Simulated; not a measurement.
# N4Zn4O2, a composed functional: a self-consistent calculation at fixed positions

Program: an electronic-structure code (development build), plane waves with its own PAW datasets. The cell is a known structure type with other elements put in, at an estimated volume, with no exact symmetry. It was generated, and needn't be a real material.

## Input

Lengths are in Å, energies in eV and positions fractional. Keys for the starting density, mixing and convergence are left out.

```yaml
crystal:
  lattice:
    - [-2.72272803, 2.72386473, 3.36688236]
    - [2.753666, -2.79993198, 3.45338461]
    - [2.75183978, 2.82904372, -3.42837445]
  atoms:
    - { symbol: "N", position: [0.339926, 0.835448, 0.163487] }
    - { symbol: "N", position: [0.894598, 0.708192, 0.551493] }
    - { symbol: "N", position: [0.680227, 0.144631, 0.843491] }
    - { symbol: "N", position: [0.156364, 0.350086, 0.507639] }
    - { symbol: Zn, position: [0.900104, 0.398044, 0.273944] }
    - { symbol: Zn, position: [0.407939, 0.136694, 0.504883] }
    - { symbol: Zn, position: [0.14941, 0.656841, 0.783755] }
    - { symbol: Zn, position: [0.614995, 0.868149, 0.492875] }
    - { symbol: O, position: [0.244962, 0.250994, 0.993351] }
    - { symbol: O, position: [0.757711, 0.763572, 0.000461] }
kpoints:
  mp_grid: { grid: [4, 4, 5], shift: [0.0, 0.0, 0.5] }
magnetization:
  spin_polarized: false
scf:
  occupations: { method: fermi_dirac }
  lower_state_search: "off"
hamiltonian:
  pseudopotentials: { kind: paw }
  xc: { exchange: r2scan, correlation: pbe }
basis:
  ecutwfc: 500
```

## Result

- Free energy: -15943.7291 eV per cell, -1594.3729 eV per atom (its zero depends on the PAW datasets)
- Energy extrapolated to zero smearing: -15943.5636 eV per cell
- Valence electrons: 80
- k-points at the start of the run: 42
- Spin: not polarised

Electrons near each atom are the smooth valence density's integral over a sphere (radii in Å: N 1.02, Zn 1.40, O 0.95). The spheres may overlap, only waves up to 11 Å⁻¹ are summed, and the values aren't ionic charges.

| Atom | Electrons |
|---|---|
| N 1 | 5.70 |
| N 2 | 5.51 |
| N 3 | 5.31 |
| N 4 | 5.47 |
| Zn 5 | 14.49 |
| Zn 6 | 13.84 |
| Zn 7 | 15.21 |
| Zn 8 | 14.39 |
| O 9 | 5.31 |
| O 10 | 5.31 |

Long-wave Fourier components of the smooth valence density, as its integral over the cell times exp(-iG·r), in electrons:

| h k l | d, Å | Re | Im |
|---|---|---|---|
| 0 1 -1 | 4.353 | 1.71 | 0.19 |
| 0 1 0 | 4.303 | 1.40 | 3.04 |
| 1 0 -1 | 4.264 | 1.12 | -1.83 |
| 1 0 0 | 4.259 | 0.20 | -1.71 |
| 0 0 1 | 3.930 | -11.6 | 1.31 |
| 1 -1 0 | 3.888 | -15.0 | 1.23 |
| 1 1 -1 | 3.409 | 40.4 | -4.55 |
| 1 -1 1 | 2.776 | 4.71 | 1.25 |
| 1 -1 -1 | 2.753 | 2.01 | -0.49 |
| 0 2 -1 | 2.592 | -24.5 | 1.93 |
| 1 1 -2 | 2.587 | -24.8 | 2.34 |
| 1 1 0 | 2.564 | -25.1 | 3.47 |
| 2 0 -1 | 2.536 | -30.8 | 3.19 |
| 0 1 -2 | 2.350 | 11.7 | 0.49 |

This state isn't known to be the ground state.
